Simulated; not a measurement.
# Cl12Al4, PBE: a self-consistent calculation at fixed positions

Program: an electronic-structure code (development build), plane waves with its own PAW datasets. The cell is a slab in vacuum. It was generated, and needn't be a real material.

## Input

Lengths are in Å, energies in eV and positions fractional. Keys for the starting density, mixing and convergence are left out.

```yaml
crystal:
  lattice:
    - [5.985434, 0.0, 0.0]
    - [-1.813333, 8.876339, 0.0]
    - [0.0, 0.0, 16.732272]
  atoms:
    - { symbol: Cl, position: [0.833464, 0.533579, 0.143501] }
    - { symbol: Cl, position: [0.492667, 0.964955, 0.34818] }
    - { symbol: Cl, position: [0.349163, 0.062058, 0.13338] }
    - { symbol: Cl, position: [0.995436, 0.503139, 0.342411] }
    - { symbol: Cl, position: [0.821324, 0.906404, 0.053992] }
    - { symbol: Cl, position: [0.489939, 0.342758, 0.269637] }
    - { symbol: Cl, position: [0.309248, 0.375684, 0.069125] }
    - { symbol: Cl, position: [0.963422, 0.799793, 0.275933] }
    - { symbol: Cl, position: [0.890945, 0.185191, 0.193026] }
    - { symbol: Cl, position: [0.555543, 0.615975, 0.39662] }
    - { symbol: Cl, position: [0.755142, 0.252026, 0.010995] }
    - { symbol: Cl, position: [0.419669, 0.686896, 0.217863] }
    - { symbol: Al, position: [0.603115, 0.289752, 0.140185] }
    - { symbol: Al, position: [0.251949, 0.721022, 0.339962] }
    - { symbol: Al, position: [0.056434, 0.148481, 0.068149] }
    - { symbol: Al, position: [0.713529, 0.575758, 0.274216] }
kpoints:
  mp_grid: { grid: [3, 2, 1], shift: [0.0, 0.0, 0.0] }
magnetization:
  spin_polarized: false
scf:
  occupations: { method: fermi_dirac }
  lower_state_search: "off"
hamiltonian:
  pseudopotentials: { kind: paw }
  xc: pbe
basis:
  ecutwfc: 420
```

## Result

- Free energy: -15125.8260 eV per cell, -945.3641 eV per atom (its zero depends on the PAW datasets)
- Energy extrapolated to zero smearing: -15125.8260 eV per cell
- Valence electrons: 96
- k-points at the start of the run: 4
- Spin: not polarised

Electrons near each atom are the smooth valence density's integral over a sphere (radii in Å: Cl 1.28, Al 1.40). The spheres may overlap, only waves up to 11 Å⁻¹ are summed, and the values aren't ionic charges.

| Atom | Electrons |
|---|---|
| Cl 1 | 6.26 |
| Cl 2 | 6.16 |
| Cl 3 | 6.27 |
| Cl 4 | 6.32 |
| Cl 5 | 6.16 |
| Cl 6 | 6.29 |
| Cl 7 | 6.26 |
| Cl 8 | 6.31 |
| Cl 9 | 6.28 |
| Cl 10 | 6.27 |
| Cl 11 | 6.24 |
| Cl 12 | 6.27 |
| Al 13 | 2.34 |
| Al 14 | 2.25 |
| Al 15 | 2.14 |
| Al 16 | 2.56 |

Long-wave Fourier components of the smooth valence density, as its integral over the cell times exp(-iG·r), in electrons:

| h k l | d, Å | Re | Im |
|---|---|---|---|
| 0 0 1 | 16.732 | 19.4 | -66.7 |
| 0 1 0 | 8.876 | -7.58 | -2.56 |
| 0 0 2 | 8.366 | -14.8 | -8.65 |
| 0 1 1 | 7.841 | 9.62 | -9.92 |
| 0 1 -1 | 7.841 | 2.99 | -24.6 |
| 0 1 2 | 6.088 | -9.40 | -14.9 |
| 0 1 -2 | 6.088 | 20.2 | -3.27 |
| 1 0 0 | 5.864 | -6.51 | 10.5 |
| 0 0 3 | 5.577 | 11.5 | -8.53 |
| 1 0 1 | 5.534 | 9.56 | 10.8 |
| 1 0 -1 | 5.534 | 2.00 | 0.44 |
| 1 -1 0 | 5.417 | -0.33 | -2.42 |
| 1 -1 1 | 5.154 | -1.14 | 1.08 |
| 1 -1 -1 | 5.154 | 8.11 | -0.93 |

This state isn't known to be the ground state.
